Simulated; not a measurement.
# YCl6LiCs2, a composed functional: a self-consistent calculation at fixed positions

Program: an electronic-structure code (development build), plane waves with its own PAW datasets. The cell matches entry 4344486 of the Crystallography Open Database, at 1.016 times its volume per atom.

## Input

Lengths are in Å, energies in eV and positions fractional. Keys for the starting density, mixing and convergence are left out.

```yaml
crystal:
  lattice:
    - [0.0, 5.27132, 5.27132]
    - [5.27132, 0.0, 5.27132]
    - [5.27132, 5.27132, 0.0]
  atoms:
    - { symbol: "Y", position: [0.0, 0.0, 0.0] }
    - { symbol: Cl, position: [0.74954, 0.25046, 0.25046] }
    - { symbol: Cl, position: [0.25046, 0.74954, 0.25046] }
    - { symbol: Cl, position: [0.25046, 0.74954, 0.74954] }
    - { symbol: Cl, position: [0.74954, 0.25046, 0.74954] }
    - { symbol: Cl, position: [0.25046, 0.25046, 0.74954] }
    - { symbol: Cl, position: [0.74954, 0.74954, 0.25046] }
    - { symbol: Li, position: [0.5, 0.5, 0.5] }
    - { symbol: Cs, position: [0.25, 0.25, 0.25] }
    - { symbol: Cs, position: [0.75, 0.75, 0.75] }
kpoints:
  mp_grid: { grid: [2, 2, 2], shift: [0, 0, 0] }
magnetization:
  spin_polarized: false
scf:
  occupations: { method: fermi_dirac }
hamiltonian:
  pseudopotentials: { kind: paw }
  xc:
    exchange: pbe
    correlation: pbe
    exx: { coeff: 0.297, omega: 0.202 }
basis:
  ecutwfc: 420
```

## Result

The hybrid ran on the mesh above. Its free energy and density were then corrected to a 3×3×3 mesh, by adding the change that a PBE run showed between the two meshes.

- Free energy: -21913.9328 eV per cell, -2191.3933 eV per atom (its zero depends on the PAW datasets)
- Valence electrons: 74
- k-points at the start of the run: 3
- Spin: not polarised

Electrons near each atom are the smooth valence density's integral over a sphere (radii in Å: Y 1.40, Cl 1.28, Li 1.40, Cs 1.40). The spheres may overlap, only waves up to 11 Å⁻¹ are summed, and the values aren't ionic charges.

| Atom | Electrons |
|---|---|
| Y 1 | 8.75 |
| Cl 2 | 6.27 |
| Cl 3 | 6.27 |
| Cl 4 | 6.27 |
| Cl 5 | 6.27 |
| Cl 6 | 6.27 |
| Cl 7 | 6.27 |
| Li 8 | 2.48 |
| Cs 9 | 6.68 |
| Cs 10 | 6.68 |

Long-wave Fourier components of the smooth valence density, as its integral over the cell times exp(-iG·r), in electrons:

| h k l | d, Å | Re | Im |
|---|---|---|---|
| 0 1 0 | 6.087 | 6.08 | 0.00 |
| 1 0 0 | 6.087 | 6.08 | 0.00 |
| 0 0 1 | 6.087 | 6.08 | 0.00 |
| 1 1 1 | 6.087 | 6.08 | 0.00 |
| 0 1 1 | 5.271 | 9.69 | 0.00 |
| 1 0 1 | 5.271 | 9.69 | 0.00 |
| 1 1 0 | 5.271 | 9.69 | 0.00 |
| 1 -1 0 | 3.727 | 7.70 | 0.00 |
| 1 2 1 | 3.727 | 7.70 | 0.00 |
| 2 1 1 | 3.727 | 7.70 | 0.00 |
| 0 1 -1 | 3.727 | 7.70 | 0.00 |
| 1 0 -1 | 3.727 | 7.70 | 0.00 |
| 1 1 2 | 3.727 | 7.70 | 0.00 |
| 0 2 1 | 3.179 | 3.68 | 0.00 |

This state isn't known to be the ground state.
